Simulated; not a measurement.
# ZnBa10As5, r2SCAN: a self-consistent calculation at fixed positions

Program: an electronic-structure code (development build), plane waves with its own PAW datasets. The system is an isolated atom, molecule or cluster in a periodic box.

## Input

Lengths are in Å, energies in eV and positions fractional. Keys for the starting density, mixing and convergence are left out.

```yaml
crystal:
  lattice:
    - [16.489331, 0.0, 0.0]
    - [0.0, 16.802135, 0.0]
    - [0.0, 0.0, 16.595904]
  atoms:
    - { symbol: Zn, position: [0.425249107, 0.514051458, 0.530489762] }
    - { symbol: Ba, position: [0.575147016, 0.38658218, 0.552707938] }
    - { symbol: As, position: [0.384181689, 0.38018547, 0.582832148] }
    - { symbol: As, position: [0.547337711, 0.577664599, 0.600472801] }
    - { symbol: Ba, position: [0.420280654, 0.499373665, 0.729355428] }
    - { symbol: Ba, position: [0.422002418, 0.720631645, 0.589340066] }
    - { symbol: As, position: [0.294810766, 0.589482583, 0.560200891] }
    - { symbol: Ba, position: [0.261525242, 0.7415065, 0.428832221] }
    - { symbol: Ba, position: [0.586697423, 0.698892434, 0.746302166] }
    - { symbol: Ba, position: [0.261044412, 0.469126799, 0.413538584] }
    - { symbol: As, position: [0.453449916, 0.47615244, 0.384290002] }
    - { symbol: Ba, position: [0.582401705, 0.606438122, 0.412467896] }
    - { symbol: Ba, position: [0.419005282, 0.628551932, 0.253697834] }
    - { symbol: Ba, position: [0.255337516, 0.250583923, 0.552666686] }
    - { symbol: Ba, position: [0.744662484, 0.585929962, 0.572300014] }
    - { symbol: As, position: [0.457957719, 0.749416077, 0.405291451] }
kpoints:
  mp_grid: { grid: [1, 1, 1], shift: [0.0, 0.0, 0.0] }
magnetization:
  spin_polarized: true
scf:
  occupations: { method: fermi_dirac, width: 0.032 }
hamiltonian:
  pseudopotentials: { kind: paw }
  xc: r2scan
basis:
  ecutwfc: 500
```

## Result

- Free energy: -87296.1296 eV per cell, -5456.0081 eV per atom (its zero depends on the PAW datasets)
- Energy extrapolated to zero smearing: -87296.1275 eV per cell
- Valence electrons: 187
- k-points at the start of the run: 1
- Spin: collinear
- Total spin moment of the cell: about -1.0 μB

Electrons near each atom are the smooth valence density's integral over a sphere (radii in Å: Zn 1.40, Ba 1.40, As 1.40). The spheres may overlap, only waves up to 11 Å⁻¹ are summed, and the values aren't ionic charges. The spin moments are the program's own, from other spheres that don't overlap.

| Atom | Electrons | Spin moment, μB |
|---|---|---|
| Zn 1 | 11.38 | 0.00 |
| Ba 2 | 7.33 | -0.03 |
| As 3 | 14.06 | -0.01 |
| As 4 | 14.18 | 0.00 |
| Ba 5 | 7.33 | 0.01 |
| Ba 6 | 7.41 | 0.00 |
| As 7 | 14.02 | -0.01 |
| Ba 8 | 7.33 | -0.02 |
| Ba 9 | 7.32 | 0.01 |
| Ba 10 | 7.33 | -0.04 |
| As 11 | 14.02 | -0.01 |
| Ba 12 | 7.41 | 0.01 |
| Ba 13 | 7.33 | -0.05 |
| Ba 14 | 7.31 | -0.06 |
| Ba 15 | 7.32 | 0.02 |
| As 16 | 13.97 | -0.01 |

Long-wave Fourier components of the smooth valence density, as its integral over the cell times exp(-iG·r), in electrons:

| h k l | d, Å | Re | Im |
|---|---|---|---|
| 0 1 0 | 16.802 | -117 | 46.6 |
| 0 0 1 | 16.596 | -135 | 16.4 |
| 1 0 0 | 16.489 | -121 | -52.1 |
| 0 1 1 | 11.807 | 90.9 | -39.1 |
| 0 1 -1 | 11.807 | 78.0 | -11.5 |
| 1 1 0 | 11.769 | 77.7 | -8.85 |
| 1 -1 0 | 11.769 | 79.9 | 62.0 |
| 1 0 1 | 11.697 | 74.4 | 32.8 |
| 1 0 -1 | 11.697 | 89.4 | 52.4 |
| 1 1 1 | 9.600 | -55.6 | -5.46 |
| 1 1 -1 | 9.600 | -53.4 | 3.92 |
| 1 -1 1 | 9.600 | -46.7 | -14.2 |
| 1 -1 -1 | 9.600 | -61.0 | -60.6 |
| 0 2 0 | 8.401 | 17.6 | -29.6 |

This state isn't known to be the ground state.
